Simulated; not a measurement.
# Hf2B2N2H10, PBE: a self-consistent calculation at fixed positions

Program: an electronic-structure code (development build), plane waves with its own PAW datasets. The cell is a known structure type with other elements put in, at an estimated volume. It was generated, and needn't be a real material.

## Input

Lengths are in Å, energies in eV and positions fractional. Keys for the starting density, mixing and convergence are left out.

```yaml
crystal:
  lattice:
    - [3.21136, 2.837737, 0.0]
    - [3.21136, -2.837737, 0.0]
    - [0.0, 0.0, -7.944803]
  atoms:
    - { symbol: Hf, position: [0.65433, 0.34567, 0.15496] }
    - { symbol: Hf, position: [0.34567, 0.65433, 0.65496] }
    - { symbol: B, position: [0.8555, 0.1445, 0.9748] }
    - { symbol: B, position: [0.1445, 0.8555, 0.4748] }
    - { symbol: "N", position: [0.1028, 0.8972, 0.0465] }
    - { symbol: "N", position: [0.8972, 0.1028, 0.5465] }
    - { symbol: H, position: [0.97, 0.316, 0.908] }
    - { symbol: H, position: [0.03, 0.684, 0.408] }
    - { symbol: H, position: [0.684, 0.03, 0.908] }
    - { symbol: H, position: [0.316, 0.97, 0.408] }
    - { symbol: H, position: [0.212899, 0.787101, 0.951919] }
    - { symbol: H, position: [0.787101, 0.212899, 0.451919] }
    - { symbol: H, position: [0.011496, 0.7436, 0.116048] }
    - { symbol: H, position: [0.988504, 0.2564, 0.616048] }
    - { symbol: H, position: [0.2564, 0.988504, 0.116048] }
    - { symbol: H, position: [0.7436, 0.011496, 0.616048] }
kpoints:
  mp_grid: { grid: [4, 4, 3], shift: [0.5, 0.5, 0.5] }
magnetization:
  spin_polarized: false
scf:
  occupations: { method: fermi_dirac, width: 0.0274 }
  lower_state_search: "off"
hamiltonian:
  pseudopotentials: { kind: paw }
  xc: pbe
basis:
  ecutwfc: 420
```

## Result

- Free energy: -32667.6827 eV per cell, -2041.7302 eV per atom (its zero depends on the PAW datasets)
- Energy extrapolated to zero smearing: -32667.6759 eV per cell
- Valence electrons: 78
- k-points at the start of the run: 12
- Spin: not polarised

Electrons near each atom are the smooth valence density's integral over a sphere (radii in Å: Hf 1.40, B 1.15, N 1.02, H 0.66). The spheres may overlap, only waves up to 11 Å⁻¹ are summed, and the values aren't ionic charges.

| Atom | Electrons |
|---|---|
| Hf 1 | 24.30 |
| Hf 2 | 24.30 |
| B 3 | 4.69 |
| B 4 | 4.69 |
| N 5 | 5.79 |
| N 6 | 5.79 |
| H 7 | 0.87 |
| H 8 | 0.87 |
| H 9 | 0.87 |
| H 10 | 0.87 |
| H 11 | 1.05 |
| H 12 | 1.05 |
| H 13 | 1.05 |
| H 14 | 1.05 |
| H 15 | 1.05 |
| H 16 | 1.05 |

Long-wave Fourier components of the smooth valence density, as its integral over the cell times exp(-iG·r), in electrons:

| h k l | d, Å | Re | Im |
|---|---|---|---|
| 0 1 0 | 4.253 | -11.7 | 0.00 |
| 1 0 0 | 4.253 | -11.7 | 0.00 |
| 0 0 2 | 3.972 | -1.52 | -39.7 |
| 0 1 1 | 3.749 | -23.5 | -16.1 |
| 0 1 -1 | 3.749 | 23.5 | -16.1 |
| 1 0 1 | 3.749 | 23.5 | 16.1 |
| 1 0 -1 | 3.749 | -23.5 | 16.1 |
| 1 1 0 | 3.211 | 47.5 | 0.00 |
| 0 1 2 | 2.903 | 13.9 | 15.3 |
| 0 1 -2 | 2.903 | 13.9 | -15.3 |
| 1 0 2 | 2.903 | 13.9 | 15.3 |
| 1 0 -2 | 2.903 | 13.9 | -15.3 |
| 1 -1 0 | 2.838 | -14.0 | 0.00 |
| 1 -1 1 | 2.672 | -29.2 | -20.2 |

This state isn't known to be the ground state.
